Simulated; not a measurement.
# Gd2Ag2In2, PBE: a self-consistent calculation at fixed positions

Program: an electronic-structure code (development build), plane waves with its own PAW datasets. The cell is a known structure type with other elements put in, then strained and with its atoms displaced. It was generated, and needn't be a real material.

## Input

Lengths are in Å, energies in eV and positions fractional. Keys for the starting density, mixing and convergence are left out.

```yaml
crystal:
  lattice:
    - [4.431668, -0.034026, 0.013813]
    - [-0.034026, 4.208006, -0.059591]
    - [0.024627, -0.106243, 7.631047]
  atoms:
    - { symbol: Gd, position: [0.283242, 0.183417, 0.656382] }
    - { symbol: Gd, position: [0.739618, 0.751679, 0.332344] }
    - { symbol: Ag, position: [0.785418, 0.228822, 0.992522] }
    - { symbol: Ag, position: [0.210449, 0.703951, 0.997133] }
    - { symbol: In, position: [0.275531, 0.234431, 0.216486] }
    - { symbol: In, position: [0.710952, 0.701722, 0.771933] }
kpoints:
  mp_grid: { grid: [4, 4, 3], shift: [0.5, 0.5, 0.5] }
magnetization:
  spin_polarized: true
scf:
  occupations: { method: fermi_dirac, width: 0.1439 }
hamiltonian:
  pseudopotentials: { kind: paw }
  xc: pbe
basis:
  ecutwfc: 420
```

## Result

- Free energy: -45042.7096 eV per cell, -7507.1183 eV per atom (its zero depends on the PAW datasets)
- Energy extrapolated to zero smearing: -45042.5101 eV per cell
- Valence electrons: 100
- k-points at the start of the run: 24
- Spin: collinear
- Total spin moment of the cell: about 14.9 μB

Electrons near each atom are the smooth valence density's integral over a sphere (radii in Å: Gd 1.40, Ag 1.40, In 1.40). The spheres may overlap, only waves up to 11 Å⁻¹ are summed, and the values aren't ionic charges. The spin moments are the program's own, from other spheres that don't overlap.

| Atom | Electrons | Spin moment, μB |
|---|---|---|
| Gd 1 | 15.70 | 7.03 |
| Gd 2 | 15.68 | 7.05 |
| Ag 3 | 18.23 | 0.00 |
| Ag 4 | 18.23 | 0.00 |
| In 5 | 11.69 | 0.00 |
| In 6 | 11.70 | 0.00 |

Long-wave Fourier components of the smooth valence density, as its integral over the cell times exp(-iG·r), in electrons:

| h k l | d, Å | Re | Im |
|---|---|---|---|
| 0 0 1 | 7.629 | 22.5 | 0.70 |
| 1 0 0 | 4.431 | -0.44 | 0.19 |
| 0 1 0 | 4.206 | 1.20 | 0.23 |
| 1 0 1 | 3.842 | 11.0 | -1.99 |
| 1 0 -1 | 3.822 | 5.15 | 2.03 |
| 0 0 2 | 3.814 | 0.85 | -0.15 |
| 0 1 -1 | 3.728 | -8.32 | -1.52 |
| 0 1 1 | 3.641 | -2.05 | -0.46 |
| 1 -1 0 | 3.075 | 9.39 | -2.82 |
| 1 1 0 | 3.027 | -11.1 | -0.86 |
| 1 0 2 | 2.900 | -13.6 | 0.17 |
| 1 0 -2 | 2.882 | 32.7 | -3.26 |
| 1 -1 1 | 2.877 | -26.7 | 4.81 |
| 0 1 -2 | 2.866 | 18.9 | 2.47 |

This state isn't known to be the ground state.
